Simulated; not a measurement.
# SmCu5, PBE: a self-consistent calculation at fixed positions

Program: an electronic-structure code (development build), plane waves with its own PAW datasets. The cell matches entry 1524505 of the Crystallography Open Database, at 0.984 times its volume per atom.

## Input

Lengths are in Å, energies in eV and positions fractional. Keys for the starting density, mixing and convergence are left out.

```yaml
crystal:
  lattice:
    - [5.0458736, 0.0, 0.0]
    - [-2.5229368, 4.36985184, 0.0]
    - [0.0, 0.0, 4.07627826]
  atoms:
    - { symbol: Sm, position: [0.0, 0.0, 0.0] }
    - { symbol: Cu, position: [0.3333, 0.6667, 0.0] }
    - { symbol: Cu, position: [0.6666, 0.3333, 0.0] }
    - { symbol: Cu, position: [0.5, 0.0, 0.5] }
    - { symbol: Cu, position: [0.5, 0.5, 0.5] }
    - { symbol: Cu, position: [0.0, 0.5, 0.5] }
kpoints:
  mp_grid: { grid: [4, 4, 5], shift: [0.0, 0.0, 0.5] }
magnetization:
  spin_polarized: true
scf:
  occupations: { method: fermi_dirac, width: 0.0531 }
hamiltonian:
  pseudopotentials: { kind: paw }
  xc: pbe
basis:
  ecutwfc: 420
```

## Result

- Free energy: -41371.0823 eV per cell, -6895.1804 eV per atom (its zero depends on the PAW datasets)
- Energy extrapolated to zero smearing: -41371.0313 eV per cell
- Valence electrons: 111
- k-points at the start of the run: 42 (the crystal's symmetry wasn't imposed)
- Spin: collinear
- Total spin moment of the cell: about 6.4 μB

Electrons near each atom are the smooth valence density's integral over a sphere (radii in Å: Sm 1.40, Cu 1.40). The spheres may overlap, only waves up to 11 Å⁻¹ are summed, and the values aren't ionic charges. The spin moments are the program's own, from other spheres that don't overlap.

| Atom | Electrons | Spin moment, μB |
|---|---|---|
| Sm 1 | 13.86 | 5.58 |
| Cu 2 | 18.78 | 0.03 |
| Cu 3 | 18.78 | 0.03 |
| Cu 4 | 18.83 | 0.06 |
| Cu 5 | 18.83 | 0.06 |
| Cu 6 | 18.83 | 0.06 |

Long-wave Fourier components of the smooth valence density, as its integral over the cell times exp(-iG·r), in electrons:

| h k l | d, Å | Re | Im |
|---|---|---|---|
| 1 0 0 | 4.370 | -21.6 | -0.01 |
| 1 -1 0 | 4.370 | -21.6 | -0.01 |
| 0 1 0 | 4.370 | -21.6 | 0.00 |
| 0 0 1 | 4.076 | -5.12 | 0.00 |
| 1 0 1 | 2.981 | 8.70 | 0.00 |
| 1 0 -1 | 2.981 | 8.70 | 0.00 |
| 1 -1 1 | 2.981 | 8.70 | 0.00 |
| 1 -1 -1 | 2.981 | 8.70 | 0.00 |
| 0 1 1 | 2.981 | 8.70 | 0.00 |
| 0 1 -1 | 2.981 | 8.70 | 0.00 |
| 2 -1 0 | 2.523 | 20.5 | 0.02 |
| 1 1 0 | 2.523 | 20.5 | 0.01 |
| 1 -2 0 | 2.523 | 20.5 | 0.01 |
| 2 0 0 | 2.185 | 30.2 | -0.01 |

This state isn't known to be the ground state. An open f shell has many self-consistent states, and a run often ends in a higher one.
